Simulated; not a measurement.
# As2Mn2Yb, HSE06: a self-consistent calculation at fixed positions

Program: an electronic-structure code (development build), plane waves with its own PAW datasets. The cell matches entry 1525186 of the Crystallography Open Database, at 0.982 times its volume per atom.

## Input

Lengths are in Å, energies in eV and positions fractional. Keys for the starting density, mixing and convergence are left out.

```yaml
crystal:
  lattice:
    - [2.100338, 3.637888, 0.0]
    - [-2.100338, 3.637888, 0.0]
    - [0.0, 0.0, 6.922268]
  atoms:
    - { symbol: As, position: [0.3333, 0.3334, 0.26] }
    - { symbol: As, position: [0.6667, 0.6666, 0.74] }
    - { symbol: Mn, position: [0.3333, 0.3334, 0.62] }
    - { symbol: Mn, position: [0.6667, 0.6666, 0.38] }
    - { symbol: Yb, position: [0.0, 0.0, 0.0] }
kpoints:
  mp_grid: { grid: [3, 3, 2], shift: [0, 0, 0] }
magnetization:
  spin_polarized: false
scf:
  occupations: { method: cold, width: 0.1398 }
hamiltonian:
  pseudopotentials: { kind: paw }
  xc: hse06
basis:
  ecutwfc: 420
```

## Result

The hybrid ran on the mesh above. Its free energy and density were then corrected to a 5×5×3 mesh, by adding the change that a PBE run showed between the two meshes.

- Free energy: -31301.5059 eV per cell, -6260.3012 eV per atom (its zero depends on the PAW datasets)
- Valence electrons: 84
- Spin: not polarised

Electrons near each atom are the smooth valence density's integral over a sphere (radii in Å: As 1.40, Mn 1.40, Yb 1.40). The spheres may overlap, only waves up to 11 Å⁻¹ are summed, and the values aren't ionic charges.

| Atom | Electrons |
|---|---|
| As 1 | 14.26 |
| As 2 | 14.26 |
| Mn 3 | 14.32 |
| Mn 4 | 14.32 |
| Yb 5 | 22.06 |

Long-wave Fourier components of the smooth valence density, as its integral over the cell times exp(-iG·r), in electrons:

| h k l | d, Å | Re | Im |
|---|---|---|---|
| 0 0 1 | 6.922 | 0.06 | 0.00 |
| 0 1 0 | 3.638 | -4.60 | 0.00 |
| 1 0 0 | 3.638 | -4.57 | 0.00 |
| 1 1 0 | 3.638 | -4.57 | 0.00 |
| 0 0 2 | 3.461 | -2.76 | 0.00 |
| 0 1 1 | 3.220 | 20.4 | 0.00 |
| 0 1 -1 | 3.220 | 31.1 | 0.00 |
| 1 0 1 | 3.220 | 20.4 | 0.00 |
| 1 0 -1 | 3.220 | 31.1 | 0.00 |
| 1 1 1 | 3.220 | 31.1 | 0.00 |
| 1 1 -1 | 3.220 | 20.4 | 0.00 |
| 0 1 2 | 2.508 | 9.02 | 0.00 |
| 0 1 -2 | 2.508 | 36.8 | 0.00 |
| 1 0 2 | 2.508 | 9.01 | 0.00 |

This state isn't known to be the ground state.
